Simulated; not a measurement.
# SeZn, r2SCAN: a self-consistent calculation at fixed positions

Program: an electronic-structure code (development build), plane waves with its own PAW datasets. The cell is a known structure type with other elements put in, at an estimated volume. It was generated, and needn't be a real material.

## Input

Lengths are in Å, energies in eV and positions fractional. Keys for the starting density, mixing and convergence are left out.

```yaml
crystal:
  lattice:
    - [0.0, 2.852329, 2.852329]
    - [2.852329, 0.0, 2.852329]
    - [2.852329, 2.852329, 0.0]
  atoms:
    - { symbol: Se, position: [0.25, 0.25, 0.25] }
    - { symbol: Zn, position: [0.0, 0.0, 0.0] }
kpoints:
  mp_grid: { grid: [6, 6, 6], shift: [0.0, 0.0, 0.0] }
magnetization:
  spin_polarized: false
scf:
  occupations: { method: fermi_dirac }
  lower_state_search: "off"
hamiltonian:
  pseudopotentials: { kind: paw }
  xc: r2scan
basis:
  ecutwfc: 500
```

## Result

- Free energy: -8805.4904 eV per cell, -4402.7452 eV per atom (its zero depends on the PAW datasets)
- Energy extrapolated to zero smearing: -8805.4904 eV per cell
- Valence electrons: 28
- k-points at the start of the run: 16
- Spin: not polarised

Electrons near each atom are the smooth valence density's integral over a sphere (radii in Å: Se 1.40, Zn 1.40). The spheres may overlap, only waves up to 11 Å⁻¹ are summed, and the values aren't ionic charges.

| Atom | Electrons |
|---|---|
| Se 1 | 15.18 |
| Zn 2 | 11.27 |

Long-wave Fourier components of the smooth valence density, as its integral over the cell times exp(-iG·r), in electrons:

| h k l | d, Å | Re | Im |
|---|---|---|---|
| 0 0 1 | 3.294 | 8.81 | -11.6 |
| 0 1 0 | 3.294 | 8.81 | -11.6 |
| 1 0 0 | 3.294 | 8.81 | -11.6 |
| 1 1 1 | 3.294 | 8.81 | 11.6 |
| 0 1 1 | 2.852 | -2.35 | 0.00 |
| 1 0 1 | 2.852 | -2.35 | 0.00 |
| 1 1 0 | 2.852 | -2.35 | 0.00 |
| 0 1 -1 | 2.017 | 14.3 | 0.00 |
| 1 0 -1 | 2.017 | 14.3 | 0.00 |
| 1 1 2 | 2.017 | 14.3 | 0.00 |
| 1 2 1 | 2.017 | 14.3 | 0.00 |
| 1 -1 0 | 2.017 | 14.3 | 0.00 |
| 2 1 1 | 2.017 | 14.3 | 0.00 |
| 0 1 2 | 1.720 | 5.60 | 6.56 |

This state isn't known to be the ground state.
